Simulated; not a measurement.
# CaBi3AgNMn3, PBEsol: a self-consistent calculation at fixed positions

Program: an electronic-structure code (development build), plane waves with its own PAW datasets. The cell is a stack of two films. It was generated, and needn't be a real material.

## Input

Lengths are in Å, energies in eV and positions fractional. Keys for the starting density, mixing and convergence are left out.

```yaml
crystal:
  lattice:
    - [5.330958, -0.004571, -0.024426]
    - [0.00385, -4.479928, -0.000959]
    - [-0.039874, 0.001859, 8.683121]
  atoms:
    - { symbol: Ca, position: [0.554455, 0.21526, 0.149317] }
    - { symbol: Bi, position: [0.067534, 0.184941, 0.427812] }
    - { symbol: Bi, position: [0.551127, 0.71911, 0.428962] }
    - { symbol: Bi, position: [0.032004, 0.718019, 0.152864] }
    - { symbol: Ag, position: [0.768517, 0.035182, 0.877762] }
    - { symbol: "N", position: [0.276162, 0.521258, 0.883709] }
    - { symbol: Mn, position: [0.256444, 0.03906, 0.871624] }
    - { symbol: Mn, position: [0.022939, 0.525877, 0.721268] }
    - { symbol: Mn, position: [0.523585, 0.536446, 0.713641] }
kpoints:
  mp_grid: { grid: [4, 4, 2], shift: [0.0, 0.0, 0.0] }
magnetization:
  spin_polarized: false
scf:
  occupations: { method: fermi_dirac }
  lower_state_search: "off"
hamiltonian:
  pseudopotentials: { kind: paw }
  xc: pbesol
basis:
  ecutwfc: 420
```

## Result

- Free energy: -58021.2508 eV per cell, -6446.8056 eV per atom (its zero depends on the PAW datasets)
- Energy extrapolated to zero smearing: -58021.0173 eV per cell
- Valence electrons: 124
- k-points at the start of the run: 20
- Spin: not polarised

Electrons near each atom are the smooth valence density's integral over a sphere (radii in Å: Ca 1.40, Bi 1.40, Ag 1.40, N 1.02, Mn 1.40). The spheres may overlap, only waves up to 11 Å⁻¹ are summed, and the values aren't ionic charges.

| Atom | Electrons |
|---|---|
| Ca 1 | 8.48 |
| Bi 2 | 12.77 |
| Bi 3 | 12.86 |
| Bi 4 | 12.80 |
| Ag 5 | 18.10 |
| N 6 | 4.68 |
| Mn 7 | 14.25 |
| Mn 8 | 14.37 |
| Mn 9 | 14.40 |

Long-wave Fourier components of the smooth valence density, as its integral over the cell times exp(-iG·r), in electrons:

| h k l | d, Å | Re | Im |
|---|---|---|---|
| 0 0 1 | 8.683 | 9.13 | 23.5 |
| 1 0 0 | 5.331 | 4.39 | -1.88 |
| 1 0 -1 | 4.562 | 2.93 | 3.08 |
| 1 0 1 | 4.524 | 4.19 | -2.09 |
| 0 1 0 | 4.480 | 0.42 | 3.21 |
| 0 0 2 | 4.341 | -14.7 | 21.9 |
| 0 1 -1 | 3.982 | 15.7 | 3.73 |
| 0 1 1 | 3.981 | 20.6 | -11.4 |
| 1 1 0 | 3.433 | 1.68 | 2.17 |
| 1 -1 0 | 3.427 | 5.20 | 7.57 |
| 1 0 -2 | 3.381 | -4.20 | 1.44 |
| 1 0 2 | 3.351 | 0.17 | -1.28 |
| 1 1 -1 | 3.199 | 1.28 | 26.8 |
| 1 -1 -1 | 3.194 | -3.72 | -15.7 |

This state isn't known to be the ground state.
